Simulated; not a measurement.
# Ge2Tl2Na4, a composed functional: a self-consistent calculation at fixed positions

Program: an electronic-structure code (development build), plane waves with its own PAW datasets. The cell is a known structure type with other elements put in, then strained and with its atoms displaced. It was generated, and needn't be a real material.

## Input

Lengths are in Å, energies in eV and positions fractional. Keys for the starting density, mixing and convergence are left out.

```yaml
crystal:
  lattice:
    - [4.838457, 4.006643, 0.051274]
    - [4.829675, -3.995762, 0.056118]
    - [-0.064258, 0.003591, -5.996823]
  atoms:
    - { symbol: Ge, position: [0.764931, 0.241102, 0.753491] }
    - { symbol: Ge, position: [0.229371, 0.778585, 0.243892] }
    - { symbol: Tl, position: [0.50322, 0.510946, 0.99524] }
    - { symbol: Tl, position: [0.496628, 0.498626, 0.516824] }
    - { symbol: Na, position: [0.319419, 0.020694, 0.74332] }
    - { symbol: Na, position: [0.682863, 0.956389, 0.248688] }
    - { symbol: Na, position: [0.02668, 0.315716, 0.243893] }
    - { symbol: Na, position: [0.973149, 0.683463, 0.751414] }
kpoints:
  mp_grid: { grid: [2, 2, 2], shift: [0, 0, 0] }
magnetization:
  spin_polarized: false
scf:
  occupations: { method: cold, width: 0.0121 }
hamiltonian:
  pseudopotentials: { kind: paw }
  xc: { exchange: pbesol, correlation: pbesol, exx: { coeff: 0.116 } }
basis:
  ecutwfc: 420
```

## Result

The hybrid ran on the mesh above. Its free energy and density were then corrected to a 3×3×3 mesh, by adding the change that a PBEsol run showed between the two meshes.

- Free energy: -37058.2015 eV per cell, -4632.2752 eV per atom (its zero depends on the PAW datasets)
- Valence electrons: 90
- k-points at the start of the run: 8
- Spin: not polarised

Electrons near each atom are the smooth valence density's integral over a sphere (radii in Å: Ge 1.40, Tl 1.40, Na 1.40). The spheres may overlap, only waves up to 11 Å⁻¹ are summed, and the values aren't ionic charges.

| Atom | Electrons |
|---|---|
| Ge 1 | 12.84 |
| Ge 2 | 12.74 |
| Tl 3 | 11.47 |
| Tl 4 | 11.45 |
| Na 5 | 8.18 |
| Na 6 | 8.19 |
| Na 7 | 8.18 |
| Na 8 | 8.19 |

Long-wave Fourier components of the smooth valence density, as its integral over the cell times exp(-iG·r), in electrons:

| h k l | d, Å | Re | Im |
|---|---|---|---|
| 1 0 0 | 6.171 | -9.91 | 0.09 |
| 0 1 0 | 6.157 | -9.68 | 1.62 |
| 0 0 1 | 5.996 | 0.93 | 1.47 |
| 1 1 0 | 4.833 | 26.2 | -2.26 |
| 1 0 -1 | 4.328 | 12.2 | 2.26 |
| 0 1 -1 | 4.328 | -12.3 | 3.25 |
| 1 0 1 | 4.273 | -11.1 | -1.23 |
| 0 1 1 | 4.264 | 11.6 | -1.72 |
| 1 -1 0 | 4.001 | -10.9 | -0.93 |
| 1 1 -1 | 3.804 | 1.15 | -2.83 |
| 1 1 1 | 3.723 | 0.04 | 0.97 |
| 1 -1 1 | 3.330 | 21.4 | 0.28 |
| 1 -1 -1 | 3.326 | -22.6 | 1.17 |
| 2 0 0 | 3.086 | -0.94 | -0.52 |

This state isn't known to be the ground state.
